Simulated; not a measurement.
# Pd2Eu2Tl4, PBE +U: a self-consistent calculation at fixed positions

Program: an electronic-structure code (development build), plane waves with its own PAW datasets. The cell matches entry 7221480 of the Crystallography Open Database, at 1.045 times its volume per atom.

## Input

Lengths are in Å, energies in eV and positions fractional. Keys for the starting density, mixing and convergence are left out.

```yaml
crystal:
  lattice:
    - [2.2705354, 5.47782395, 0.0]
    - [2.2705354, -5.47782395, 0.0]
    - [0.0, 0.0, -8.25347533]
  atoms:
    - { symbol: Pd, position: [0.28306, 0.71694, 0.75] }
    - { symbol: Pd, position: [0.71694, 0.28306, 0.25] }
    - { symbol: Eu, position: [0.56698, 0.43302, 0.75] }
    - { symbol: Eu, position: [0.43302, 0.56698, 0.25] }
    - { symbol: Tl, position: [0.14403, 0.85597, 0.44878] }
    - { symbol: Tl, position: [0.85597, 0.14403, 0.94878] }
    - { symbol: Tl, position: [0.85597, 0.14403, 0.55122] }
    - { symbol: Tl, position: [0.14403, 0.85597, 0.05122] }
kpoints:
  mp_grid: { grid: [4, 4, 2], shift: [0.5, 0.5, 0.5] }
magnetization:
  spin_polarized: true
scf:
  occupations: { method: fermi_dirac }
hamiltonian:
  pseudopotentials: { kind: paw }
  xc: pbe
  hubbard:
    projectors: all-electron-ortho-atomic
    sites: [{ species: Eu, l: f, u: 7.83, j: 0.84 }]
basis:
  ecutwfc: 420
```

## Result

- Free energy: -77258.1427 eV per cell, -9657.2678 eV per atom (its zero depends on the PAW datasets)
- Energy extrapolated to zero smearing: -77258.0687 eV per cell
- Valence electrons: 122
- k-points at the start of the run: 6
- Spin: collinear
- Total spin moment of the cell: about 14.4 μB

Electrons near each atom are the smooth valence density's integral over a sphere (radii in Å: Pd 1.40, Eu 1.40, Tl 1.40). The spheres may overlap, only waves up to 11 Å⁻¹ are summed, and the values aren't ionic charges. The spin moments are the program's own, from other spheres that don't overlap.

| Atom | Electrons | Spin moment, μB |
|---|---|---|
| Pd 1 | 17.26 | -0.02 |
| Pd 2 | 17.26 | -0.02 |
| Eu 3 | 14.84 | 6.94 |
| Eu 4 | 14.84 | 6.94 |
| Tl 5 | 11.34 | 0.01 |
| Tl 6 | 11.34 | 0.01 |
| Tl 7 | 11.34 | 0.01 |
| Tl 8 | 11.34 | 0.01 |

Long-wave Fourier components of the smooth valence density, as its integral over the cell times exp(-iG·r), in electrons:

| h k l | d, Å | Re | Im |
|---|---|---|---|
| 1 -1 0 | 5.478 | -20.2 | 0.00 |
| 1 -1 1 | 4.564 | -4.66 | 0.00 |
| 1 -1 -1 | 4.564 | 4.66 | 0.00 |
| 0 1 0 | 4.195 | -5.65 | 0.00 |
| 1 0 0 | 4.195 | -5.65 | 0.00 |
| 0 0 2 | 4.127 | -23.8 | 0.00 |
| 0 1 1 | 3.740 | -8.68 | 0.00 |
| 0 1 -1 | 3.740 | 8.68 | 0.00 |
| 1 0 1 | 3.740 | 8.68 | 0.00 |
| 1 0 -1 | 3.740 | -8.68 | 0.00 |
| 1 -1 2 | 3.296 | 3.13 | 0.00 |
| 1 -1 -2 | 3.296 | 3.13 | 0.00 |
| 0 1 2 | 2.942 | 35.7 | 0.00 |
| 0 1 -2 | 2.942 | 35.7 | 0.00 |

This state isn't known to be the ground state.
